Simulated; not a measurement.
# Bi2Cl4Cu2S2, a composed functional: a self-consistent calculation at fixed positions

Program: an electronic-structure code (development build), plane waves with its own PAW datasets. The cell is strained, with displaced atoms. It was generated, and needn't be a real material.

## Input

Lengths are in Å, energies in eV and positions fractional. Keys for the starting density, mixing and convergence are left out.

```yaml
crystal:
  lattice:
    - [3.906992, -0.031352, -0.004644]
    - [2.003997, -6.327116, -0.022993]
    - [0.010058, -0.027797, -8.459931]
  atoms:
    - { symbol: Bi, position: [0.323619, 0.406401, 0.739101] }
    - { symbol: Bi, position: [0.704195, 0.611805, 0.243862] }
    - { symbol: Cl, position: [0.35864, 0.291311, 0.433294] }
    - { symbol: Cl, position: [0.65739, 0.703236, 0.945299] }
    - { symbol: Cl, position: [0.636728, 0.710441, 0.561348] }
    - { symbol: Cl, position: [0.353516, 0.286293, 0.048895] }
    - { symbol: Cu, position: [0.010781, 0.000127, 0.494824] }
    - { symbol: Cu, position: [0.990097, 0.998032, 0.998888] }
    - { symbol: S, position: [0.956697, 0.113974, 0.745103] }
    - { symbol: S, position: [0.043793, 0.874715, 0.253014] }
kpoints:
  mp_grid: { grid: [5, 3, 2], shift: [0.0, 0.0, 0.5] }
magnetization:
  spin_polarized: false
scf:
  occupations: { method: gaussian, width: 0.102 }
  lower_state_search: "off"
hamiltonian:
  pseudopotentials: { kind: paw }
  xc:
    exchange: { pbe: { weight: 1.0, kappa: 1.146, mu: 0.1136 } }
    correlation: pbe
basis:
  ecutwfc: 420
```

## Result

- Free energy: -43571.2851 eV per cell, -4357.1285 eV per atom (its zero depends on the PAW datasets)
- Energy extrapolated to zero smearing: -43571.2851 eV per cell
- Valence electrons: 108
- k-points at the start of the run: 15
- Spin: not polarised

Electrons near each atom are the smooth valence density's integral over a sphere (radii in Å: Bi 1.40, Cl 1.28, Cu 1.40, S 1.32). The spheres may overlap, only waves up to 11 Å⁻¹ are summed, and the values aren't ionic charges.

| Atom | Electrons |
|---|---|
| Bi 1 | 12.64 |
| Bi 2 | 12.74 |
| Cl 3 | 6.18 |
| Cl 4 | 6.20 |
| Cl 5 | 6.18 |
| Cl 6 | 6.18 |
| Cu 7 | 18.57 |
| Cu 8 | 18.48 |
| S 9 | 5.38 |
| S 10 | 5.48 |

Long-wave Fourier components of the smooth valence density, as its integral over the cell times exp(-iG·r), in electrons:

| h k l | d, Å | Re | Im |
|---|---|---|---|
| 0 0 1 | 8.460 | -0.31 | -0.46 |
| 0 1 0 | 6.311 | 16.6 | 1.47 |
| 0 1 1 | 5.074 | 12.3 | -0.33 |
| 0 1 -1 | 5.043 | -12.2 | 1.76 |
| 0 0 2 | 4.230 | 19.1 | -0.50 |
| 1 1 0 | 3.749 | 21.9 | 1.02 |
| 1 0 0 | 3.715 | 20.5 | 0.61 |
| 0 1 2 | 3.524 | 37.9 | 1.53 |
| 0 1 -2 | 3.503 | 36.8 | -3.27 |
| 1 1 1 | 3.433 | -10.2 | 3.57 |
| 1 1 -1 | 3.422 | 8.56 | -0.71 |
| 1 0 1 | 3.402 | 10.4 | 1.20 |
| 1 0 -1 | 3.401 | -9.59 | 4.74 |
| 0 2 0 | 3.155 | 21.6 | -0.50 |

This state isn't known to be the ground state.
